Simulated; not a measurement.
# I4Mn2, HSE06: a self-consistent calculation at fixed positions

Program: an electronic-structure code (development build), plane waves with its own PAW datasets. The cell is a known structure type with other elements put in, then strained and with its atoms displaced. It was generated, and needn't be a real material.

## Input

Lengths are in Å, energies in eV and positions fractional. Keys for the starting density, mixing and convergence are left out.

```yaml
crystal:
  lattice:
    - [0.001222, -0.014271, 6.117415]
    - [6.072414, -0.009489, 0.00122]
    - [3.026685, 5.751857, -3.071478]
  atoms:
    - { symbol: I, position: [0.095642, 0.167665, 0.176437] }
    - { symbol: I, position: [0.840853, 0.888294, 0.761121] }
    - { symbol: I, position: [0.399016, 0.324731, 0.785498] }
    - { symbol: I, position: [0.638163, 0.634655, 0.271856] }
    - { symbol: Mn, position: [0.257747, 0.986483, 0.9917], spin: 4.5 }
    - { symbol: Mn, position: [0.768395, 0.004656, 0.993484], spin: 4.5 }
kpoints:
  mp_grid: { grid: [4, 4, 3], shift: [0, 0, 0] }
magnetization:
  spin_polarized: true
scf:
  occupations: { method: fermi_dirac, width: 0.1346 }
hamiltonian:
  pseudopotentials: { kind: paw }
  xc: hse06
basis:
  ecutwfc: 420
```

## Result

- Free energy: -37868.9767 eV per cell, -6311.4961 eV per atom (its zero depends on the PAW datasets)
- Energy extrapolated to zero smearing: -37868.9767 eV per cell
- Valence electrons: 98
- k-points at the start of the run: 26
- Spin: collinear
- Total spin moment of the cell: about 0.0 μB

Electrons near each atom are the smooth valence density's integral over a sphere (radii in Å: I 1.40, Mn 1.40). The spheres may overlap, only waves up to 11 Å⁻¹ are summed, and the values aren't ionic charges. The spin moments are the program's own, from other spheres that don't overlap.

| Atom | Electrons | Spin moment, μB |
|---|---|---|
| I 1 | 15.31 | 0.01 |
| I 2 | 15.34 | 0.02 |
| I 3 | 15.34 | 0.00 |
| I 4 | 15.21 | 0.00 |
| Mn 5 | 14.43 | -4.08 |
| Mn 6 | 14.83 | 3.86 |

Long-wave Fourier components of the smooth valence density, as its integral over the cell times exp(-iG·r), in electrons:

| h k l | d, Å | Re | Im |
|---|---|---|---|
| 0 0 1 | 5.749 | 35.2 | 2.46 |
| 1 0 -1 | 5.411 | 5.37 | -1.29 |
| 1 0 0 | 5.390 | -0.37 | 6.32 |
| 0 1 0 | 5.377 | 28.0 | -4.48 |
| 0 1 1 | 5.363 | 32.4 | 0.40 |
| 1 1 0 | 4.311 | -4.53 | -0.20 |
| 1 -1 -1 | 4.309 | -0.51 | 1.33 |
| 1 1 -1 | 3.458 | 44.5 | 0.47 |
| 1 -1 -2 | 3.450 | -43.2 | -2.07 |
| 1 -1 0 | 3.446 | 41.9 | 3.00 |
| 1 1 1 | 3.440 | -41.8 | -1.10 |
| 1 0 -2 | 3.255 | 9.59 | 4.37 |
| 0 1 -1 | 3.246 | 22.3 | -13.2 |
| 1 0 1 | 3.241 | 4.11 | -8.26 |

This state isn't known to be the ground state.
